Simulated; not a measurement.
# Sb4Bi8, PBE: a self-consistent calculation at fixed positions

Program: an electronic-structure code (development build), plane waves with its own PAW datasets. The cell is disordered. It was generated, and needn't be a real material.

## Input

Lengths are in Å, energies in eV and positions fractional. Keys for the starting density, mixing and convergence are left out.

```yaml
crystal:
  lattice:
    - [7.22139, 0.132685, 0.772891]
    - [1.044682, 7.787222, 0.019501]
    - [0.720909, -0.763413, 7.513403]
  atoms:
    - { symbol: Sb, position: [0.388827, 0.96107, 0.171767] }
    - { symbol: Sb, position: [0.376329, 0.019001, 0.668493] }
    - { symbol: Sb, position: [0.975154, 0.268909, 0.293629] }
    - { symbol: Sb, position: [0.191707, 0.758533, 0.904477] }
    - { symbol: Bi, position: [0.815363, 0.949622, 0.472266] }
    - { symbol: Bi, position: [0.747544, 0.319287, 0.717868] }
    - { symbol: Bi, position: [0.83478, 0.633643, 0.159273] }
    - { symbol: Bi, position: [0.809513, 0.043493, 0.008928] }
    - { symbol: Bi, position: [0.26173, 0.359537, 0.942496] }
    - { symbol: Bi, position: [0.65455, 0.7291, 0.806604] }
    - { symbol: Bi, position: [0.221525, 0.719102, 0.466644] }
    - { symbol: Bi, position: [0.369794, 0.316984, 0.417035] }
kpoints:
  mp_grid: { grid: [3, 3, 3], shift: [0.0, 0.5, 0.0] }
magnetization:
  spin_polarized: false
scf:
  occupations: { method: fermi_dirac }
  lower_state_search: "off"
hamiltonian:
  pseudopotentials: { kind: paw }
  xc: pbe
basis:
  ecutwfc: 420
```

## Result

- Free energy: -125107.4346 eV per cell, -10425.6196 eV per atom (its zero depends on the PAW datasets)
- Energy extrapolated to zero smearing: -125107.2978 eV per cell
- Valence electrons: 180
- k-points at the start of the run: 14
- Spin: not polarised

Electrons near each atom are the smooth valence density's integral over a sphere (radii in Å: Sb 1.40, Bi 1.40). The spheres may overlap, only waves up to 11 Å⁻¹ are summed, and the values aren't ionic charges.

| Atom | Electrons |
|---|---|
| Sb 1 | 12.94 |
| Sb 2 | 13.01 |
| Sb 3 | 12.98 |
| Sb 4 | 12.99 |
| Bi 5 | 12.77 |
| Bi 6 | 12.75 |
| Bi 7 | 12.74 |
| Bi 8 | 12.74 |
| Bi 9 | 12.71 |
| Bi 10 | 12.79 |
| Bi 11 | 12.76 |
| Bi 12 | 12.74 |

Long-wave Fourier components of the smooth valence density, as its integral over the cell times exp(-iG·r), in electrons:

| h k l | d, Å | Re | Im |
|---|---|---|---|
| 0 1 0 | 7.713 | 18.5 | 3.93 |
| 0 0 1 | 7.384 | 4.46 | 1.04 |
| 1 0 0 | 7.015 | -0.30 | -4.50 |
| 1 0 1 | 5.735 | 1.56 | -12.9 |
| 1 1 0 | 5.698 | -8.51 | 3.87 |
| 0 1 -1 | 5.679 | 3.57 | 9.54 |
| 0 1 1 | 5.045 | -10.4 | 8.89 |
| 1 -1 0 | 4.797 | -11.4 | 4.20 |
| 1 1 1 | 4.713 | -8.93 | 6.39 |
| 1 0 -1 | 4.616 | 7.67 | 21.5 |
| 1 -1 1 | 4.499 | 8.02 | -0.59 |
| 1 1 -1 | 4.333 | -8.03 | -16.5 |
| 0 2 0 | 3.857 | -19.4 | 15.3 |
| 0 0 2 | 3.692 | 3.01 | 12.0 |

This state isn't known to be the ground state.
